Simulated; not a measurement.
# Si2Al3Hf2, PBE: a self-consistent calculation at fixed positions

Program: an electronic-structure code (development build), plane waves with its own PAW datasets. The cell is a known structure type with other elements put in, then strained and with its atoms displaced. It was generated, and needn't be a real material.

## Input

Lengths are in Å, energies in eV and positions fractional. Keys for the starting density, mixing and convergence are left out.

```yaml
crystal:
  lattice:
    - [-0.049024, 3.770971, 0.023544]
    - [4.743542, -1.947162, -0.02103]
    - [1.176823, -0.053002, -6.048332]
  atoms:
    - { symbol: Si, position: [0.131477, 0.149622, 0.38126] }
    - { symbol: Si, position: [0.926727, 0.841988, 0.63475] }
    - { symbol: Al, position: [0.362247, 0.62763, 0.855227] }
    - { symbol: Al, position: [0.780468, 0.440383, 0.136721] }
    - { symbol: Hf, position: [0.608664, 0.226425, 0.695265] }
    - { symbol: Hf, position: [0.328868, 0.782525, 0.323614] }
    - { symbol: Al, position: [0.011057, 0.042518, 0.973819] }
kpoints:
  mp_grid: { grid: [5, 4, 3], shift: [0.0, 0.5, 0.5] }
magnetization:
  spin_polarized: false
scf:
  occupations: { method: fermi_dirac }
  lower_state_search: "off"
hamiltonian:
  pseudopotentials: { kind: paw }
  xc: pbe
basis:
  ecutwfc: 420
```

## Result

- Free energy: -34326.0771 eV per cell, -4903.7253 eV per atom (its zero depends on the PAW datasets)
- Energy extrapolated to zero smearing: -34326.0284 eV per cell
- Valence electrons: 69
- k-points at the start of the run: 30
- Spin: not polarised

Electrons near each atom are the smooth valence density's integral over a sphere (radii in Å: Si 1.40, Al 1.40, Hf 1.40). The spheres may overlap, only waves up to 11 Å⁻¹ are summed, and the values aren't ionic charges.

| Atom | Electrons |
|---|---|
| Si 1 | 4.26 |
| Si 2 | 4.37 |
| Al 3 | 2.56 |
| Al 4 | 2.40 |
| Hf 5 | 24.32 |
| Hf 6 | 24.29 |
| Al 7 | 2.58 |

Long-wave Fourier components of the smooth valence density, as its integral over the cell times exp(-iG·r), in electrons:

| h k l | d, Å | Re | Im |
|---|---|---|---|
| 0 0 1 | 6.046 | -17.7 | 1.71 |
| 0 1 0 | 4.630 | 9.30 | 0.00 |
| 0 1 1 | 4.074 | 29.1 | -2.56 |
| 1 -1 0 | 3.520 | -29.2 | -7.84 |
| 1 0 0 | 3.463 | -20.8 | -5.12 |
| 0 1 -1 | 3.375 | -35.4 | -1.44 |
| 1 -1 -1 | 3.161 | -4.81 | -0.91 |
| 1 0 1 | 3.087 | -17.3 | -1.96 |
| 0 0 2 | 3.023 | -23.8 | 3.10 |
| 1 -1 1 | 2.936 | 25.4 | 5.21 |
| 1 0 -1 | 2.930 | 31.2 | 8.74 |
| 0 1 2 | 2.789 | -25.6 | 4.01 |
| 1 -2 0 | 2.416 | 9.97 | 2.31 |
| 1 -1 -2 | 2.396 | 26.8 | 9.28 |

This state isn't known to be the ground state.
